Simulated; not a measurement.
# GaSb, PBE with spin-orbit coupling: a self-consistent calculation at fixed positions

Program: an electronic-structure code (development build), plane waves with its own PAW datasets. The cell is a known structure type with other elements put in, at an estimated volume, with no exact symmetry. It was generated, and needn't be a real material.

## Input

Lengths are in Å, energies in eV and positions fractional. Keys for the starting density, mixing and convergence are left out.

```yaml
crystal:
  lattice:
    - [-0.10869918, 3.19995197, 3.05420638]
    - [2.9967357, -0.01105034, 2.95655754]
    - [3.02605723, 3.13162466, -0.04037186]
  atoms:
    - { symbol: Ga, position: [0.008762, 0.042533, 0.91375] }
    - { symbol: Sb, position: [0.241141, 0.242361, 0.210512] }
kpoints:
  mp_grid: { grid: [5, 5, 5], shift: [0.0, 0.5, 0.0] }
magnetization:
  noncollinear: true
  spin_orbit: true
scf:
  occupations: { method: fermi_dirac }
hamiltonian:
  pseudopotentials: { kind: paw_fr }
  xc: pbe
basis:
  ecutwfc: 420
```

## Result

- Free energy: -10270.1084 eV per cell, -5135.0542 eV per atom (its zero depends on the PAW datasets)
- Energy extrapolated to zero smearing: -10270.1050 eV per cell
- Valence electrons: 28
- k-points at the start of the run: 63
- Spin: spinor wavefunctions, with every site's spin moment under 0.01 μB

Electrons near each atom are the smooth valence density's integral over a sphere (radii in Å: Ga 1.40, Sb 1.40). The spheres may overlap, only waves up to 11 Å⁻¹ are summed, and the values aren't ionic charges.

| Atom | Electrons |
|---|---|
| Ga 1 | 12.07 |
| Sb 2 | 13.21 |

Long-wave Fourier components of the smooth valence density, as its integral over the cell times exp(-iG·r), in electrons:

| h k l | d, Å | Re | Im |
|---|---|---|---|
| 1 0 0 | 3.670 | 10.6 | -10.8 |
| 0 0 1 | 3.566 | 11.0 | -4.74 |
| 0 1 0 | 3.515 | 9.93 | -12.6 |
| 1 1 1 | 3.499 | 6.12 | 11.5 |
| 1 0 1 | 3.170 | -0.62 | 1.57 |
| 0 1 1 | 3.063 | 0.17 | -0.15 |
| 1 1 0 | 3.023 | -0.26 | -3.80 |
| 1 -1 0 | 2.231 | 14.0 | 1.64 |
| 2 1 1 | 2.207 | 13.4 | 3.80 |
| 1 0 -1 | 2.201 | 12.5 | -5.45 |
| 1 1 2 | 2.176 | 10.6 | 8.68 |
| 0 1 -1 | 2.169 | 11.4 | -6.61 |
| 1 2 1 | 2.105 | 12.9 | 2.06 |
| 2 0 1 | 1.929 | 4.14 | 8.00 |

This state isn't known to be the ground state.
